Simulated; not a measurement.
# F2Sr2Se2Cu2, a composed functional: a self-consistent calculation at fixed positions

Program: an electronic-structure code (development build), plane waves with its own PAW datasets. The cell matches entry 1528748 of the Crystallography Open Database, at 1.038 times its volume per atom.

## Input

Lengths are in Å, energies in eV and positions fractional. Keys for the starting density, mixing and convergence are left out.

```yaml
crystal:
  lattice:
    - [4.113468, 0.0, 0.0]
    - [0.0, 4.113468, 0.0]
    - [0.0, 0.0, 8.951829]
  atoms:
    - { symbol: F, position: [0.25, 0.75, 0.5] }
    - { symbol: F, position: [0.75, 0.25, 0.5] }
    - { symbol: Sr, position: [0.25, 0.25, 0.1601] }
    - { symbol: Sr, position: [0.75, 0.75, 0.8399] }
    - { symbol: Se, position: [0.25, 0.25, 0.6708] }
    - { symbol: Se, position: [0.75, 0.75, 0.3292] }
    - { symbol: Cu, position: [0.25, 0.75, 0.0] }
    - { symbol: Cu, position: [0.75, 0.25, 0.0] }
kpoints:
  mp_grid: { grid: [5, 5, 2], shift: [0.0, 0.0, 0.5] }
magnetization:
  spin_polarized: false
scf:
  occupations: { method: cold, width: 0.2486 }
  lower_state_search: "off"
hamiltonian:
  pseudopotentials: { kind: paw }
  xc:
    exchange: { pbe: { weight: 1.0, kappa: 1.187, mu: 0.2005 } }
    correlation: pbe
basis:
  ecutwfc: 420
```

## Result

- Free energy: -32846.6473 eV per cell, -4105.8309 eV per atom (its zero depends on the PAW datasets)
- Energy extrapolated to zero smearing: -32846.6393 eV per cell
- Valence electrons: 104
- k-points at the start of the run: 6
- Spin: not polarised

Electrons near each atom are the smooth valence density's integral over a sphere (radii in Å: F 0.96, Sr 1.40, Se 1.40, Cu 1.40). The spheres may overlap, only waves up to 11 Å⁻¹ are summed, and the values aren't ionic charges.

| Atom | Electrons |
|---|---|
| F 1 | 6.56 |
| F 2 | 6.56 |
| Sr 3 | 8.40 |
| Sr 4 | 8.40 |
| Se 5 | 14.63 |
| Se 6 | 14.63 |
| Cu 7 | 18.69 |
| Cu 8 | 18.69 |

Long-wave Fourier components of the smooth valence density, as its integral over the cell times exp(-iG·r), in electrons:

| h k l | d, Å | Re | Im |
|---|---|---|---|
| 0 0 1 | 8.952 | 18.1 | 0.00 |
| 0 0 2 | 4.476 | 25.9 | 0.00 |
| 0 1 1 | 3.738 | 11.8 | 0.00 |
| 0 1 -1 | 3.738 | -11.8 | 0.00 |
| 1 0 1 | 3.738 | 11.8 | 0.00 |
| 1 0 -1 | 3.738 | -11.8 | 0.00 |
| 0 1 2 | 3.029 | -26.6 | 0.00 |
| 0 1 -2 | 3.029 | 26.6 | 0.00 |
| 1 0 2 | 3.029 | -26.6 | 0.00 |
| 1 0 -2 | 3.029 | 26.6 | 0.00 |
| 0 0 3 | 2.984 | 30.4 | 0.00 |
| 1 1 0 | 2.909 | 9.52 | 0.00 |
| 1 -1 0 | 2.909 | -9.52 | 0.00 |
| 1 1 1 | 2.766 | 22.7 | 0.00 |

This state isn't known to be the ground state.
